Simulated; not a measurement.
# Zr2Ga2Ni4, r2SCAN: a self-consistent calculation at fixed positions

Program: an electronic-structure code (development build), plane waves with its own PAW datasets. The cell is a slab in vacuum. It was generated, and needn't be a real material.

## Input

Lengths are in Å, energies in eV and positions fractional. Keys for the starting density, mixing and convergence are left out.

```yaml
crystal:
  lattice:
    - [4.323801, 0.0, 0.0]
    - [2.073079, -3.752803, 0.0]
    - [0.0, 0.0, 23.26252809]
  atoms:
    - { symbol: Zr, position: [0.81292, 0.732794, 0.4691108] }
    - { symbol: Zr, position: [0.157907, 0.144301, 0.63460549] }
    - { symbol: Ga, position: [0.117659, 0.182852, 0.40746392] }
    - { symbol: Ga, position: [0.450373, 0.487091, 0.54477178] }
    - { symbol: Ni, position: [0.529982, 0.449703, 0.43468872] }
    - { symbol: Ni, position: [0.760516, 0.773507, 0.57920159] }
    - { symbol: Ni, position: [0.770872, 0.86788, 0.36539451] }
    - { symbol: Ni, position: [0.099963, 0.115423, 0.50465224] }
kpoints:
  mp_grid: { grid: [5, 5, 1], shift: [0.0, 0.5, 0.0] }
magnetization:
  spin_polarized: false
scf:
  occupations: { method: fermi_dirac }
  lower_state_search: "off"
hamiltonian:
  pseudopotentials: { kind: paw }
  xc: r2scan
efield:
  axis: 3
  dipole_correction: true
basis:
  ecutwfc: 500
```

## Result

- Free energy: -39349.5279 eV per cell, -4918.6910 eV per atom (its zero depends on the PAW datasets)
- Energy extrapolated to zero smearing: -39349.4246 eV per cell
- Valence electrons: 122
- k-points at the start of the run: 13
- Spin: not polarised

Electrons near each atom are the smooth valence density's integral over a sphere (radii in Å: Zr 1.40, Ga 1.40, Ni 1.38). The spheres may overlap, only waves up to 11 Å⁻¹ are summed, and the values aren't ionic charges.

| Atom | Electrons |
|---|---|
| Zr 1 | 10.50 |
| Zr 2 | 9.73 |
| Ga 3 | 12.39 |
| Ga 4 | 12.22 |
| Ni 5 | 17.98 |
| Ni 6 | 17.71 |
| Ni 7 | 17.36 |
| Ni 8 | 17.91 |

Long-wave Fourier components of the smooth valence density, as the integral over the cell of the density times exp(-iG·r), in electrons:

| h k l | d, Å | Re | Im |
|---|---|---|---|
| 0 0 1 | 23.262 | -105 | -8.43 |
| 0 0 2 | 11.631 | 62.0 | 12.5 |
| 0 0 3 | 7.754 | -16.3 | -9.98 |
| 0 0 4 | 5.816 | -13.0 | 2.44 |
| 0 0 5 | 4.652 | 19.9 | 5.47 |
| 0 0 6 | 3.877 | -11.9 | -9.09 |
| 1 0 0 | 3.785 | 4.99 | 14.8 |
| 0 1 0 | 3.753 | 6.81 | 2.94 |
| 1 0 1 | 3.736 | 4.89 | -9.94 |
| 1 0 -1 | 3.736 | -11.3 | -11.6 |
| 1 1 0 | 3.708 | -9.31 | -8.55 |
| 0 1 1 | 3.705 | -2.38 | -3.14 |
| 0 1 -1 | 3.705 | -2.85 | 0.99 |
| 1 1 1 | 3.662 | 11.6 | 7.53 |

This state isn't known to be the ground state. Spin polarisation was switched off, and a magnetic state may lie much lower.
